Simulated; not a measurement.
# Ge4O7FCd2, PBE: a self-consistent calculation at fixed positions

Program: an electronic-structure code (development build), plane waves with its own PAW datasets. The cell is a crystal's, with a point defect. It was generated, and needn't be a real material.

## Input

Lengths are in Å, energies in eV and positions fractional. Keys for the starting density, mixing and convergence are left out.

```yaml
crystal:
  lattice:
    - [0.060309, 4.605277, 4.471688]
    - [4.520741, -0.046924, 4.57892]
    - [4.4238, 4.615568, 0.050018]
  atoms:
    - { symbol: Ge, position: [0.608122, 0.616423, 0.632012] }
    - { symbol: Ge, position: [0.104462, 0.629587, 0.610978] }
    - { symbol: Ge, position: [0.631189, 0.627759, 0.13014] }
    - { symbol: Ge, position: [0.597649, 0.132635, 0.640537] }
    - { symbol: O, position: [0.86416, 0.897657, 0.85637] }
    - { symbol: F, position: [0.81823, 0.39617, 0.411122] }
    - { symbol: O, position: [0.863802, 0.865635, 0.393757] }
    - { symbol: O, position: [0.37025, 0.844608, 0.399166] }
    - { symbol: O, position: [0.404884, 0.883989, 0.857031] }
    - { symbol: O, position: [0.398801, 0.352702, 0.397144] }
    - { symbol: O, position: [0.859247, 0.386736, 0.893098] }
    - { symbol: O, position: [0.375552, 0.394415, 0.832562] }
    - { symbol: Cd, position: [0.960948, 0.016526, 0.014099] }
    - { symbol: Cd, position: [0.230715, 0.269081, 0.256422] }
kpoints:
  mp_grid: { grid: [4, 4, 4], shift: [0.5, 0.5, 0.5] }
magnetization:
  spin_polarized: false
scf:
  occupations: { method: fermi_dirac }
  lower_state_search: "off"
hamiltonian:
  pseudopotentials: { kind: paw }
  xc: pbe
basis:
  ecutwfc: 420
```

## Result

- Free energy: -38461.3050 eV per cell, -2747.2361 eV per atom (its zero depends on the PAW datasets)
- Energy extrapolated to zero smearing: -38461.1879 eV per cell
- Valence electrons: 145
- k-points at the start of the run: 32
- Spin: not polarised

Electrons near each atom are the smooth valence density's integral over a sphere (radii in Å: Ge 1.40, O 0.95, F 0.96, Cd 1.40). The spheres may overlap, only waves up to 11 Å⁻¹ are summed, and the values aren't ionic charges.

| Atom | Electrons |
|---|---|
| Ge 1 | 12.99 |
| Ge 2 | 12.80 |
| Ge 3 | 12.81 |
| Ge 4 | 13.05 |
| O 5 | 5.61 |
| F 6 | 6.78 |
| O 7 | 5.62 |
| O 8 | 5.59 |
| O 9 | 5.60 |
| O 10 | 5.63 |
| O 11 | 5.64 |
| O 12 | 5.65 |
| Cd 13 | 19.32 |
| Cd 14 | 18.81 |

Long-wave Fourier components of the smooth valence density, as its integral over the cell times exp(-iG·r), in electrons:

| h k l | d, Å | Re | Im |
|---|---|---|---|
| 0 1 0 | 5.321 | -3.91 | -1.95 |
| 1 1 1 | 5.250 | -1.84 | -0.51 |
| 0 0 1 | 5.167 | -4.85 | 1.81 |
| 1 0 0 | 5.152 | -2.21 | 7.17 |
| 1 0 1 | 4.633 | 2.61 | 0.19 |
| 1 1 0 | 4.498 | 0.30 | 1.63 |
| 0 1 1 | 4.440 | 4.58 | -0.03 |
| 0 1 -1 | 3.247 | 29.2 | -3.17 |
| 1 -1 0 | 3.218 | 26.8 | 2.89 |
| 1 2 1 | 3.217 | 28.9 | -5.01 |
| 2 1 1 | 3.208 | 27.6 | 2.58 |
| 1 1 2 | 3.193 | 28.8 | -2.55 |
| 1 0 -1 | 3.106 | 26.3 | 10.6 |
| 1 -1 1 | 2.800 | 26.4 | -16.2 |

This state isn't known to be the ground state.
